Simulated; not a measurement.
# Cu4Sc2, a composed functional: a self-consistent calculation at fixed positions

Program: an electronic-structure code (development build), plane waves with its own PAW datasets. The cell is a known structure type with other elements put in, at an estimated volume. It was generated, and needn't be a real material.

## Input

Lengths are in Å, energies in eV and positions fractional. Keys for the starting density, mixing and convergence are left out.

```yaml
crystal:
  lattice:
    - [0.0, 3.57687, 3.57687]
    - [3.57687, 0.0, 3.57687]
    - [3.57687, 3.57687, 0.0]
  atoms:
    - { symbol: Cu, position: [0.625, 0.625, 0.625] }
    - { symbol: Cu, position: [0.125, 0.625, 0.625] }
    - { symbol: Cu, position: [0.625, 0.625, 0.125] }
    - { symbol: Cu, position: [0.625, 0.125, 0.625] }
    - { symbol: Sc, position: [0.0, 0.0, 0.0] }
    - { symbol: Sc, position: [0.25, 0.25, 0.25] }
kpoints:
  mp_grid: { grid: [3, 3, 3], shift: [0, 0, 0] }
magnetization:
  spin_polarized: false
scf:
  occupations: { method: fermi_dirac, width: 0.0667 }
hamiltonian:
  pseudopotentials: { kind: paw }
  xc:
    exchange: hjs_pbesol
    correlation: pbesol
    exx: { coeff: 0.157, omega: 0.291 }
basis:
  ecutwfc: 420
```

## Result

The hybrid ran on the mesh above. Its free energy and density were then corrected to a 4×4×4 mesh, by adding the change that a PBEsol run showed between the two meshes.

- Free energy: -30611.5162 eV per cell, -5101.9194 eV per atom (its zero depends on the PAW datasets)
- Valence electrons: 98
- k-points at the start of the run: 4
- Spin: not polarised

Electrons near each atom are the smooth valence density's integral over a sphere (radii in Å: Cu 1.40, Sc 1.40). The spheres may overlap, only waves up to 11 Å⁻¹ are summed, and the values aren't ionic charges.

| Atom | Electrons |
|---|---|
| Cu 1 | 18.78 |
| Cu 2 | 18.78 |
| Cu 3 | 18.78 |
| Cu 4 | 18.78 |
| Sc 5 | 9.41 |
| Sc 6 | 9.41 |

Long-wave Fourier components of the smooth valence density, as the integral over the cell of the density times exp(-iG·r), in electrons:

| h k l | d, Å | Re | Im |
|---|---|---|---|
| 0 0 1 | 4.130 | -15.3 | 15.3 |
| 0 1 0 | 4.130 | -15.3 | 15.3 |
| 1 0 0 | 4.130 | -15.3 | 15.3 |
| 1 1 1 | 4.130 | -15.3 | -15.3 |
| 0 1 -1 | 2.529 | 10.6 | 0.00 |
| 1 0 -1 | 2.529 | 10.6 | 0.00 |
| 1 1 2 | 2.529 | 10.6 | 0.00 |
| 1 2 1 | 2.529 | 10.6 | 0.00 |
| 1 -1 0 | 2.529 | 10.6 | 0.00 |
| 2 1 1 | 2.529 | 10.6 | 0.00 |
| 0 1 2 | 2.157 | 21.5 | 21.5 |
| 0 2 1 | 2.157 | 21.5 | 21.5 |
| 1 0 2 | 2.157 | 21.5 | 21.5 |
| 1 2 2 | 2.157 | 21.5 | -21.5 |

This state isn't known to be the ground state.
